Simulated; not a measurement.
# S2CH4, a composed functional: a self-consistent calculation at fixed positions

Program: an electronic-structure code (development build), plane waves with its own PAW datasets. The system is an isolated atom, molecule or cluster in a periodic box.

## Input

Lengths are in Å, energies in eV and positions fractional. Keys for the starting density, mixing and convergence are left out.

```yaml
crystal:
  lattice:
    - [10.499998, 0.0, 0.0]
    - [0.0, 12.155831, 0.0]
    - [0.0, 0.0, 10.918875]
  atoms:
    - { symbol: S, position: [0.58970143, 0.628320753, 0.404583712] }
    - { symbol: S, position: [0.57066541, 0.456914091, 0.39455843] }
    - { symbol: C, position: [0.517738513, 0.440014851, 0.549105324] }
    - { symbol: H, position: [0.503433051, 0.64559114, 0.501392173] }
    - { symbol: H, position: [0.566536149, 0.493954454, 0.60544157] }
    - { symbol: H, position: [0.41029857, 0.452886716, 0.555266003] }
    - { symbol: H, position: [0.522438094, 0.35440886, 0.576925327] }
kpoints:
  mp_grid: { grid: [1, 1, 1], shift: [0.0, 0.0, 0.0] }
magnetization:
  spin_polarized: false
scf:
  occupations: { method: fermi_dirac, width: 0.0729 }
  lower_state_search: "off"
hamiltonian:
  pseudopotentials: { kind: paw }
  xc: { exchange: { pbe: 0.49, rpw86: 0.51 }, correlation: pbe }
basis:
  ecutwfc: 420
```

## Result

- Free energy: -2135.4852 eV per cell, -305.0693 eV per atom (its zero depends on the PAW datasets)
- Energy extrapolated to zero smearing: -2135.4852 eV per cell
- Valence electrons: 20
- k-points at the start of the run: 1
- Spin: not polarised

Electrons near each atom are the smooth valence density's integral over a sphere (radii in Å: S 1.32, C 1.06, H 0.66). The spheres may overlap, only waves up to 11 Å⁻¹ are summed, and the values aren't ionic charges.

| Atom | Electrons |
|---|---|
| S 1 | 5.47 |
| S 2 | 5.58 |
| C 3 | 4.55 |
| H 4 | 0.71 |
| H 5 | 0.94 |
| H 6 | 0.82 |
| H 7 | 0.88 |

Long-wave Fourier components of the smooth valence density, as its integral over the cell times exp(-iG·r), in electrons:

| h k l | d, Å | Re | Im |
|---|---|---|---|
| 0 1 0 | 12.156 | -16.1 | 0.88 |
| 0 0 1 | 10.919 | -16.2 | -4.26 |
| 1 0 0 | 10.500 | -17.1 | 5.91 |
| 0 1 1 | 8.123 | 15.2 | 2.59 |
| 0 1 -1 | 8.123 | 10.9 | -3.73 |
| 1 1 0 | 7.946 | 12.5 | -4.93 |
| 1 -1 0 | 7.946 | 15.2 | -4.21 |
| 1 0 1 | 7.568 | 16.6 | -1.32 |
| 1 0 -1 | 7.568 | 11.2 | -7.74 |
| 1 1 1 | 6.425 | -14.1 | 2.05 |
| 1 1 -1 | 6.425 | -6.32 | 5.27 |
| 1 -1 1 | 6.425 | -12.6 | 0.19 |
| 1 -1 -1 | 6.425 | -12.1 | 6.47 |
| 0 2 0 | 6.078 | 7.72 | 0.63 |

This state isn't known to be the ground state.
